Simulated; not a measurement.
# PCl2Ba2Rb, a composed functional: a self-consistent calculation at fixed positions

Program: an electronic-structure code (development build), plane waves with its own PAW datasets. The cell is a stack of two films. It was generated, and needn't be a real material.

## Input

Lengths are in Å, energies in eV and positions fractional. Keys for the starting density, mixing and convergence are left out.

```yaml
crystal:
  lattice:
    - [4.602505, -0.001737, 0.003125]
    - [2.302755, -3.988577, 0.004176]
    - [0.008233, -0.007952, 12.155119]
  atoms:
    - { symbol: P, position: [0.831118, 0.808322, 0.394893] }
    - { symbol: Cl, position: [0.587206, 0.332522, 0.077948] }
    - { symbol: Ba, position: [0.487067, 0.465874, 0.530339] }
    - { symbol: Ba, position: [0.099806, 0.175315, 0.237849] }
    - { symbol: Rb, position: [0.721525, 0.373771, 0.883622] }
    - { symbol: Cl, position: [0.105223, 0.67955, 0.729926] }
kpoints:
  mp_grid: { grid: [5, 5, 2], shift: [0.5, 0.0, 0.0] }
magnetization:
  spin_polarized: false
scf:
  occupations: { method: cold, width: 0.0953 }
  lower_state_search: "off"
hamiltonian:
  pseudopotentials: { kind: paw }
  xc:
    exchange: { pbe: { weight: 1.0, kappa: 0.722, mu: 0.1106 } }
    correlation: lyp
basis:
  ecutwfc: 420
```

## Result

- Free energy: -17723.0056 eV per cell, -2953.8343 eV per atom (its zero depends on the PAW datasets)
- Energy extrapolated to zero smearing: -17723.0056 eV per cell
- Valence electrons: 48
- k-points at the start of the run: 26
- Spin: not polarised

Electrons near each atom are the smooth valence density's integral over a sphere (radii in Å: P 1.39, Cl 1.28, Ba 1.40, Rb 1.40). The spheres may overlap, only waves up to 11 Å⁻¹ are summed, and the values aren't ionic charges.

| Atom | Electrons |
|---|---|
| P 1 | 4.41 |
| Cl 2 | 6.30 |
| Ba 3 | 7.40 |
| Ba 4 | 7.37 |
| Rb 5 | 7.56 |
| Cl 6 | 6.21 |

Long-wave Fourier components of the smooth valence density, as its integral over the cell times exp(-iG·r), in electrons:

| h k l | d, Å | Re | Im |
|---|---|---|---|
| 0 0 1 | 12.155 | -0.87 | -1.30 |
| 0 0 2 | 6.078 | -1.16 | 0.91 |
| 0 0 3 | 4.052 | -5.41 | 0.13 |
| 0 1 0 | 3.988 | -10.1 | -6.68 |
| 1 1 0 | 3.988 | 12.2 | 2.73 |
| 1 0 0 | 3.985 | -0.75 | 4.28 |
| 1 1 1 | 3.791 | -1.61 | 0.52 |
| 0 1 1 | 3.791 | -6.60 | -15.6 |
| 0 1 -1 | 3.788 | 5.52 | -1.18 |
| 1 0 1 | 3.787 | -1.47 | 3.78 |
| 1 1 -1 | 3.787 | 8.76 | -9.20 |
| 1 0 -1 | 3.786 | 0.13 | 5.49 |
| 1 1 2 | 3.337 | 8.94 | 0.44 |
| 0 1 2 | 3.336 | -6.84 | -1.77 |

This state isn't known to be the ground state.
